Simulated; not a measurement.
# Mn3GaN, a composed functional: a self-consistent calculation at fixed positions

Program: an electronic-structure code (development build), plane waves with its own PAW datasets. The cell is a crystal's, with a point defect. It was generated, and needn't be a real material.

## Input

Lengths are in Å, energies in eV and positions fractional. Keys for the starting density, mixing and convergence are left out.

```yaml
crystal:
  lattice:
    - [3.849908, 0.067884, -0.035866]
    - [0.067884, 3.930682, -0.012346]
    - [-0.035866, -0.012346, 3.86466]
  atoms:
    - { symbol: Mn, position: [0.011074, 0.997941, 0.001915] }
    - { symbol: Mn, position: [0.990412, 0.502145, 0.497703] }
    - { symbol: Mn, position: [0.50019, 0.998154, 0.501655] }
    - { symbol: Ga, position: [0.501959, 0.496767, 0.990657] }
    - { symbol: "N", position: [0.508683, 0.498705, 0.50278] }
kpoints:
  mp_grid: { grid: [5, 5, 5], shift: [0.5, 0.5, 0.5] }
magnetization:
  spin_polarized: false
scf:
  occupations: { method: gaussian, width: 0.0101 }
  lower_state_search: "off"
hamiltonian:
  pseudopotentials: { kind: paw }
  xc: { exchange: { pbe: 0.12, b88: 0.88 }, correlation: lda }
basis:
  ecutwfc: 420
```

## Result

- Free energy: -16008.1756 eV per cell, -3201.6351 eV per atom (its zero depends on the PAW datasets)
- Energy extrapolated to zero smearing: -16008.1752 eV per cell
- Valence electrons: 63
- k-points at the start of the run: 63
- Spin: not polarised

Electrons near each atom are the smooth valence density's integral over a sphere (radii in Å: Mn 1.40, Ga 1.40, N 1.02). The spheres may overlap, only waves up to 11 Å⁻¹ are summed, and the values aren't ionic charges.

| Atom | Electrons |
|---|---|
| Mn 1 | 14.48 |
| Mn 2 | 15.16 |
| Mn 3 | 14.99 |
| Ga 4 | 12.74 |
| N 5 | 5.23 |

Long-wave Fourier components of the smooth valence density, as the integral over the cell of the density times exp(-iG·r), in electrons:

| h k l | d, Å | Re | Im |
|---|---|---|---|
| 0 1 0 | 3.929 | -2.20 | 0.22 |
| 0 0 1 | 3.864 | -5.58 | 0.47 |
| 1 0 0 | 3.848 | -2.22 | 0.24 |
| 1 1 0 | 2.798 | 1.89 | -1.23 |
| 0 1 -1 | 2.763 | 4.35 | 0.16 |
| 1 0 -1 | 2.752 | 4.34 | -0.45 |
| 0 1 1 | 2.747 | 4.35 | -0.71 |
| 1 -1 0 | 2.702 | 1.84 | -1.89 |
| 1 0 1 | 2.702 | 4.23 | -2.29 |
| 1 1 -1 | 2.285 | 30.7 | -0.23 |
| 1 1 1 | 2.248 | 30.2 | 0.62 |
| 1 -1 -1 | 2.224 | 29.9 | -0.68 |
| 1 -1 1 | 2.205 | 29.7 | 0.16 |
| 0 2 0 | 1.964 | 31.0 | 0.48 |

This state isn't known to be the ground state. Spin polarisation was switched off, and a magnetic state may lie much lower.
